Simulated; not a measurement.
# Pt2Mn2, PBE: a self-consistent calculation at fixed positions

Program: an electronic-structure code (development build), plane waves with its own PAW datasets. The cell is a known structure type with other elements put in, at an estimated volume. It was generated, and needn't be a real material.

## Input

Lengths are in Å, energies in eV and positions fractional. Keys for the starting density, mixing and convergence are left out.

```yaml
crystal:
  lattice:
    - [2.773527, 0.0, 0.0]
    - [0.0, 5.547054, 0.0]
    - [0.0, 0.0, 2.773527]
  atoms:
    - { symbol: Pt, position: [0.5, 0.25, 0.5] }
    - { symbol: Mn, position: [0.0, 0.0, 0.0], spin: 3.43, spin_axis: [0.39559, 0.72805, -0.55987] }
    - { symbol: Pt, position: [0.5, 0.75, 0.5] }
    - { symbol: Mn, position: [0.0, 0.5, 0.0], spin: 3.43, spin_axis: [0.49548, -0.86346, -0.09449] }
kpoints:
  mp_grid: { grid: [6, 3, 6], shift: [0.5, 0.0, 0.5] }
magnetization:
  noncollinear: true
  spin_orbit: false
scf:
  occupations: { method: fermi_dirac }
hamiltonian:
  pseudopotentials: { kind: paw }
  xc: pbe
basis:
  ecutwfc: 420
```

## Result

The moments were held by a constraint that the input above leaves out: spin_locking {"lock_directions": true}.

- Free energy: -32839.9824 eV per cell, -8209.9956 eV per atom (its zero depends on the PAW datasets)
- Energy extrapolated to zero smearing: -32839.9218 eV per cell
- Valence electrons: 66
- k-points at the start of the run: 12
- Spin: spinor wavefunctions
- Total spin moment of the cell: about (2.8, -0.4, -2.0) μB

Electrons near each atom are the smooth valence density's integral over a sphere (radii in Å: Pt 1.40, Mn 1.40). The spheres may overlap, only waves up to 11 Å⁻¹ are summed, and the values aren't ionic charges. The spin moments are the program's own, under a smooth weight round each atom that overlaps its neighbours', so an atom can show some of a neighbour's spin and they needn't add up to the total.

| Atom | Electrons | Spin moment (x, y, z), μB |
|---|---|---|
| Pt 1 | 17.93 | 0.23, -0.04, -0.17 |
| Mn 2 | 15.93 | 1.00, 1.77, -1.39 |
| Pt 3 | 17.93 | 0.23, -0.04, -0.17 |
| Mn 4 | 15.93 | 1.24, -2.11, -0.25 |

Long-wave Fourier components of the smooth valence density, as its integral over the cell times exp(-iG·r), in electrons:

| h k l | d, Å | Re | Im |
|---|---|---|---|
| 0 0 1 | 2.773 | -0.21 | 0.00 |
| 0 2 0 | 2.773 | -0.16 | 0.00 |
| 1 0 0 | 2.773 | -0.21 | 0.00 |
| 0 2 1 | 1.961 | 27.0 | 0.00 |
| 0 2 -1 | 1.961 | 27.0 | 0.00 |
| 1 0 1 | 1.961 | 26.9 | 0.00 |
| 1 0 -1 | 1.961 | 26.9 | 0.00 |
| 1 2 0 | 1.961 | 27.0 | 0.00 |
| 1 -2 0 | 1.961 | 27.0 | 0.00 |
| 1 2 1 | 1.601 | 3.59 | 0.00 |
| 1 2 -1 | 1.601 | 3.59 | 0.00 |
| 1 -2 1 | 1.601 | 3.59 | 0.00 |
| 1 -2 -1 | 1.601 | 3.59 | 0.00 |
| 0 0 2 | 1.387 | 14.3 | 0.00 |
